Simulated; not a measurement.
# Ir3CuB2, a composed functional: a self-consistent calculation at fixed positions

Program: an electronic-structure code (development build), plane waves with its own PAW datasets. The cell is a known structure type with other elements put in, at an estimated volume. It was generated, and needn't be a real material.

## Input

Lengths are in Å, energies in eV and positions fractional. Keys for the starting density, mixing and convergence are left out.

```yaml
crystal:
  lattice:
    - [2.506554, 4.341477, 0.0]
    - [-2.506554, 4.341477, 0.0]
    - [0.0, 0.0, 2.971617]
  atoms:
    - { symbol: Ir, position: [0.5, 0.5, 0.5] }
    - { symbol: Ir, position: [0.5, 0.0, 0.5] }
    - { symbol: Ir, position: [0.0, 0.5, 0.5] }
    - { symbol: Cu, position: [0.0, 0.0, 0.0] }
    - { symbol: B, position: [0.3333, 0.3334, 0.0] }
    - { symbol: B, position: [0.6666, 0.6667, 0.0] }
kpoints:
  mp_grid: { grid: [4, 4, 6], shift: [0.0, 0.0, 0.0] }
magnetization:
  spin_polarized: false
scf:
  occupations: { method: fermi_dirac, width: 0.0584 }
  lower_state_search: "off"
hamiltonian:
  pseudopotentials: { kind: paw }
  xc: { exchange: { b88: 0.49, slater: 0.51 }, correlation: lda }
basis:
  ecutwfc: 420
```

## Result

- Free energy: -42495.5803 eV per cell, -7082.5967 eV per atom (its zero depends on the PAW datasets)
- Energy extrapolated to zero smearing: -42495.5591 eV per cell
- Valence electrons: 76
- k-points at the start of the run: 28
- Spin: not polarised

Electrons near each atom are the smooth valence density's integral over a sphere (radii in Å: Ir 1.40, Cu 1.40, B 1.15). The spheres may overlap, only waves up to 11 Å⁻¹ are summed, and the values aren't ionic charges.

| Atom | Electrons |
|---|---|
| Ir 1 | 16.90 |
| Ir 2 | 16.90 |
| Ir 3 | 16.90 |
| Cu 4 | 18.41 |
| B 5 | 3.88 |
| B 6 | 3.88 |

Long-wave Fourier components of the smooth valence density, as its integral over the cell times exp(-iG·r), in electrons:

| h k l | d, Å | Re | Im |
|---|---|---|---|
| 0 1 0 | 4.341 | 1.55 | 0.00 |
| 1 0 0 | 4.341 | 1.55 | 0.00 |
| 1 1 0 | 4.341 | 1.55 | 0.00 |
| 0 0 1 | 2.972 | -12.4 | 0.00 |
| 1 -1 0 | 2.507 | 7.06 | 0.00 |
| 1 2 0 | 2.507 | 7.06 | 0.00 |
| 2 1 0 | 2.507 | 7.06 | 0.00 |
| 0 1 1 | 2.452 | 20.0 | 0.00 |
| 0 1 -1 | 2.452 | 20.0 | 0.00 |
| 1 0 1 | 2.452 | 20.0 | 0.00 |
| 1 0 -1 | 2.452 | 20.0 | 0.00 |
| 1 1 1 | 2.452 | 20.0 | 0.00 |
| 1 1 -1 | 2.452 | 20.0 | 0.00 |
| 0 2 0 | 2.171 | 31.1 | 0.00 |

This state isn't known to be the ground state.
